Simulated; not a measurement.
# Si2Ag2Sr, a composed functional: a self-consistent calculation at fixed positions

Program: an electronic-structure code (development build), plane waves with its own PAW datasets. The cell is strained, with displaced atoms. It was generated, and needn't be a real material.

## Input

Lengths are in Å, energies in eV and positions fractional. Keys for the starting density, mixing and convergence are left out.

```yaml
crystal:
  lattice:
    - [-0.000474, 4.426368, -0.004141]
    - [4.410056, -0.000474, -0.00497]
    - [2.210736, 2.217901, -5.313376]
  atoms:
    - { symbol: Si, position: [0.393318, 0.386046, 0.22821] }
    - { symbol: Si, position: [0.613885, 0.579882, 0.78826] }
    - { symbol: Ag, position: [0.731657, 0.255383, 0.520353] }
    - { symbol: Ag, position: [0.26552, 0.734283, 0.50968] }
    - { symbol: Sr, position: [0.019741, 0.980918, 0.01331] }
kpoints:
  mp_grid: { grid: [3, 3, 2], shift: [0, 0, 0] }
magnetization:
  spin_polarized: false
scf:
  occupations: { method: fermi_dirac }
hamiltonian:
  pseudopotentials: { kind: paw }
  xc:
    exchange: pbe
    correlation: pbe
    exx: { coeff: 0.175, omega: 0.179 }
basis:
  ecutwfc: 420
```

## Result

The hybrid ran on the mesh above. Its free energy and density were then corrected to a 5×5×4 mesh, by adding the change that a PBE run showed between the two meshes.

- Free energy: -20005.2445 eV per cell, -4001.0489 eV per atom (its zero depends on the PAW datasets)
- Valence electrons: 56
- k-points at the start of the run: 10
- Spin: not polarised

Electrons near each atom are the smooth valence density's integral over a sphere (radii in Å: Si 1.40, Ag 1.40, Sr 1.40). The spheres may overlap, only waves up to 11 Å⁻¹ are summed, and the values aren't ionic charges.

| Atom | Electrons |
|---|---|
| Si 1 | 3.32 |
| Si 2 | 3.37 |
| Ag 3 | 18.18 |
| Ag 4 | 18.16 |
| Sr 5 | 8.05 |

Long-wave Fourier components of the smooth valence density, as its integral over the cell times exp(-iG·r), in electrons:

| h k l | d, Å | Re | Im |
|---|---|---|---|
| 0 0 1 | 5.309 | -24.4 | 2.43 |
| 1 0 1 | 4.088 | 5.15 | -1.24 |
| 1 0 0 | 4.083 | -0.16 | -0.74 |
| 0 1 1 | 4.076 | 6.31 | -0.12 |
| 0 1 0 | 4.069 | 0.87 | 0.33 |
| 1 -1 0 | 3.124 | -18.6 | -0.87 |
| 1 1 1 | 3.124 | -18.8 | 1.05 |
| 1 0 2 | 2.767 | 3.78 | -1.12 |
| 0 1 2 | 2.763 | 1.85 | 0.30 |
| 1 0 -1 | 2.762 | 8.16 | 0.20 |
| 0 1 -1 | 2.757 | 5.40 | 1.03 |
| 1 1 2 | 2.696 | 27.1 | -4.10 |
| 1 -1 -1 | 2.693 | 26.7 | 0.96 |
| 1 -1 1 | 2.692 | 27.0 | -4.05 |

This state isn't known to be the ground state.
